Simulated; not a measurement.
# Zn2Cd2Br2S4, a composed functional: a self-consistent calculation at fixed positions

Program: an electronic-structure code (development build), plane waves with its own PAW datasets. The cell is a known structure type with other elements put in, at an estimated volume. It was generated, and needn't be a real material.

## Input

Lengths are in Å, energies in eV and positions fractional. Keys for the starting density, mixing and convergence are left out.

```yaml
crystal:
  lattice:
    - [0.0, 3.841837, 0.0]
    - [6.213301, -1.920919, 0.0]
    - [0.171379, 0.0, -9.175911]
  atoms:
    - { symbol: Zn, position: [0.28313, 0.56626, 0.30409] }
    - { symbol: Zn, position: [0.71687, 0.43374, 0.69591] }
    - { symbol: Cd, position: [0.0, 0.0, 0.5] }
    - { symbol: Cd, position: [0.0, 0.0, 0.0] }
    - { symbol: Br, position: [0.63792, 0.27584, 0.0724] }
    - { symbol: Br, position: [0.36208, 0.72416, 0.9276] }
    - { symbol: S, position: [0.9196, 0.8392, 0.2559] }
    - { symbol: S, position: [0.0804, 0.1608, 0.7441] }
    - { symbol: S, position: [0.3567, 0.7134, 0.5534] }
    - { symbol: S, position: [0.6433, 0.2866, 0.4466] }
kpoints:
  mp_grid: { grid: [5, 3, 2], shift: [0.0, 0.5, 0.0] }
magnetization:
  spin_polarized: false
scf:
  occupations: { method: fermi_dirac, width: 0.01 }
  lower_state_search: "off"
hamiltonian:
  pseudopotentials: { kind: paw }
  xc: { exchange: { rpw86: 0.24, b88: 0.76 }, correlation: pbe }
basis:
  ecutwfc: 420
```

## Result

- Free energy: -32461.3750 eV per cell, -3246.1375 eV per atom (its zero depends on the PAW datasets)
- Energy extrapolated to zero smearing: -32461.3722 eV per cell
- Valence electrons: 102
- k-points at the start of the run: 16
- Spin: not polarised

Electrons near each atom are the smooth valence density's integral over a sphere (radii in Å: Zn 1.40, Cd 1.40, Br 1.40, S 1.32). The spheres may overlap, only waves up to 11 Å⁻¹ are summed, and the values aren't ionic charges.

| Atom | Electrons |
|---|---|
| Zn 1 | 10.89 |
| Zn 2 | 10.89 |
| Cd 3 | 18.83 |
| Cd 4 | 18.82 |
| Br 5 | 6.08 |
| Br 6 | 6.08 |
| S 7 | 5.27 |
| S 8 | 5.27 |
| S 9 | 5.18 |
| S 10 | 5.18 |

Long-wave Fourier components of the smooth valence density, as its integral over the cell times exp(-iG·r), in electrons:

| h k l | d, Å | Re | Im |
|---|---|---|---|
| 0 0 1 | 9.176 | -6.93 | 0.00 |
| 0 1 0 | 6.212 | 17.3 | 0.00 |
| 0 1 1 | 5.189 | 14.8 | 0.00 |
| 0 1 -1 | 5.100 | -1.65 | 0.00 |
| 0 0 2 | 4.588 | 21.5 | 0.00 |
| 0 1 2 | 3.724 | 30.4 | 0.00 |
| 1 0 0 | 3.670 | 22.9 | 0.00 |
| 1 -1 0 | 3.670 | 22.9 | 0.00 |
| 0 1 -2 | 3.658 | 44.3 | 0.00 |
| 1 0 1 | 3.414 | -8.65 | 0.00 |
| 1 -1 -1 | 3.414 | -8.65 | 0.00 |
| 1 0 -1 | 3.401 | 9.91 | 0.00 |
| 1 -1 1 | 3.401 | 9.91 | 0.00 |
| 0 2 0 | 3.106 | 25.7 | 0.00 |

This state isn't known to be the ground state.
